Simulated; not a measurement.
# AuCu2S4, PBE with spin-orbit coupling: a self-consistent calculation at fixed positions

Program: an electronic-structure code (development build), plane waves with its own PAW datasets. The cell is a known structure type with other elements put in, then strained and with its atoms displaced. It was generated, and needn't be a real material.

## Input

Lengths are in Å, energies in eV and positions fractional. Keys for the starting density, mixing and convergence are left out.

```yaml
crystal:
  lattice:
    - [0.076745, 5.539672, -0.002392]
    - [5.750627, 0.076745, -0.107724]
    - [3.013299, 2.810421, -4.993446]
  atoms:
    - { symbol: Au, position: [0.97046, 0.971148, 0.037912] }
    - { symbol: Cu, position: [0.005086, 0.515242, 0.999123], spin: 1, spin_axis: [0.46544, 0.43411, -0.77131] }
    - { symbol: Cu, position: [0.431192, 0.997534, 0.037961], spin: 1, spin_axis: [0.46544, 0.43411, -0.77131] }
    - { symbol: S, position: [0.383022, 0.355046, 0.746409] }
    - { symbol: S, position: [0.627308, 0.071166, 0.249583] }
    - { symbol: S, position: [0.853281, 0.899624, 0.758971] }
    - { symbol: S, position: [0.124154, 0.609437, 0.260948] }
kpoints:
  mp_grid: { grid: [4, 4, 4], shift: [0.0, 0.5, 0.5] }
magnetization:
  noncollinear: true
  spin_orbit: true
scf:
  occupations: { method: fermi_dirac }
hamiltonian:
  pseudopotentials: { kind: paw_fr }
  xc: pbe
basis:
  ecutwfc: 420
```

## Result

- Free energy: -30043.0832 eV per cell, -4291.8690 eV per atom (its zero depends on the PAW datasets)
- Energy extrapolated to zero smearing: -30042.9753 eV per cell
- Valence electrons: 81
- k-points at the start of the run: 64
- Spin: spinor wavefunctions, with every site's spin moment under 0.01 μB

Electrons near each atom are the smooth valence density's integral over a sphere (radii in Å: Au 1.40, Cu 1.40, S 1.32). The spheres may overlap, only waves up to 11 Å⁻¹ are summed, and the values aren't ionic charges.

| Atom | Electrons |
|---|---|
| Au 1 | 18.37 |
| Cu 2 | 18.38 |
| Cu 3 | 18.99 |
| S 4 | 5.29 |
| S 5 | 5.60 |
| S 6 | 5.20 |
| S 7 | 5.36 |

Long-wave Fourier components of the smooth valence density, as its integral over the cell times exp(-iG·r), in electrons:

| h k l | d, Å | Re | Im |
|---|---|---|---|
| 0 1 1 | 5.052 | 17.6 | -2.79 |
| 0 0 1 | 4.936 | 48.3 | -7.52 |
| 0 1 0 | 4.884 | 16.6 | 4.67 |
| 1 0 1 | 4.830 | 15.2 | -4.68 |
| 1 0 0 | 4.830 | 16.1 | -4.17 |
| 1 1 1 | 4.043 | -17.9 | 1.70 |
| 1 -1 0 | 3.934 | -16.5 | -5.45 |
| 1 1 2 | 3.170 | -16.7 | -10.2 |
| 1 -1 -1 | 3.117 | -15.4 | -17.5 |
| 1 1 0 | 3.086 | -18.0 | 10.4 |
| 1 -1 1 | 3.038 | -16.3 | 3.87 |
| 0 1 2 | 2.905 | 7.92 | -8.46 |
| 0 2 1 | 2.873 | 30.3 | -5.79 |
| 1 0 2 | 2.829 | 10.7 | -2.75 |

This state isn't known to be the ground state.
